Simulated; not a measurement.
# Ni2La3N3B2, PBE: a self-consistent calculation at fixed positions

Program: an electronic-structure code (development build), plane waves with its own PAW datasets. The cell is strained, with displaced atoms. It was generated, and needn't be a real material.

## Input

Lengths are in Å, energies in eV and positions fractional. Keys for the starting density, mixing and convergence are left out.

```yaml
crystal:
  lattice:
    - [0.005369, 3.75403, 0.050844]
    - [3.702313, 0.005369, 0.02105]
    - [1.795517, 1.738823, -10.236262]
  atoms:
    - { symbol: Ni, position: [0.258238, 0.77577, 0.498925] }
    - { symbol: Ni, position: [0.731169, 0.264134, 0.506002] }
    - { symbol: La, position: [0.646909, 0.622539, 0.745176] }
    - { symbol: La, position: [0.397451, 0.378048, 0.265551] }
    - { symbol: "N", position: [0.129168, 0.103021, 0.747496] }
    - { symbol: "N", position: [0.859645, 0.892376, 0.260708] }
    - { symbol: "N", position: [0.502939, 0.480518, 0.995162] }
    - { symbol: La, position: [0.949692, 0.004139, 0.999364] }
    - { symbol: B, position: [0.188027, 0.173214, 0.550958] }
    - { symbol: B, position: [0.778866, 0.761496, 0.44047] }
kpoints:
  mp_grid: { grid: [5, 5, 2], shift: [0.5, 0.0, 0.5] }
magnetization:
  spin_polarized: false
scf:
  occupations: { method: fermi_dirac }
  lower_state_search: "off"
hamiltonian:
  pseudopotentials: { kind: paw }
  xc: pbe
basis:
  ecutwfc: 420
```

## Result

- Free energy: -31900.0226 eV per cell, -3190.0023 eV per atom (its zero depends on the PAW datasets)
- Energy extrapolated to zero smearing: -31899.9833 eV per cell
- Valence electrons: 90
- k-points at the start of the run: 25
- Spin: not polarised

Electrons near each atom are the smooth valence density's integral over a sphere (radii in Å: Ni 1.38, La 1.40, N 1.02, B 1.15). The spheres may overlap, only waves up to 11 Å⁻¹ are summed, and the values aren't ionic charges.

| Atom | Electrons |
|---|---|
| Ni 1 | 18.69 |
| Ni 2 | 18.58 |
| La 3 | 8.33 |
| La 4 | 8.30 |
| N 5 | 4.70 |
| N 6 | 4.74 |
| N 7 | 4.74 |
| La 8 | 8.32 |
| B 9 | 3.53 |
| B 10 | 3.18 |

Long-wave Fourier components of the smooth valence density, as its integral over the cell times exp(-iG·r), in electrons:

| h k l | d, Å | Re | Im |
|---|---|---|---|
| 0 0 1 | 10.269 | -27.1 | 0.65 |
| 0 0 2 | 5.134 | 24.2 | 1.02 |
| 1 0 0 | 3.710 | -2.81 | 3.08 |
| 1 0 1 | 3.674 | 1.86 | 3.04 |
| 0 1 0 | 3.651 | 1.91 | -0.49 |
| 0 1 1 | 3.636 | -1.17 | -0.41 |
| 0 0 3 | 3.423 | -18.8 | 1.34 |
| 1 0 -1 | 3.329 | 3.26 | 0.55 |
| 0 1 -1 | 3.272 | -0.39 | -0.57 |
| 1 0 2 | 3.254 | 0.16 | -0.32 |
| 0 1 2 | 3.241 | 0.76 | -1.35 |
| 1 0 -2 | 2.809 | -0.89 | 0.59 |
| 0 1 -2 | 2.766 | 3.77 | -0.26 |
| 0 1 3 | 2.735 | 2.83 | -0.59 |

This state isn't known to be the ground state.
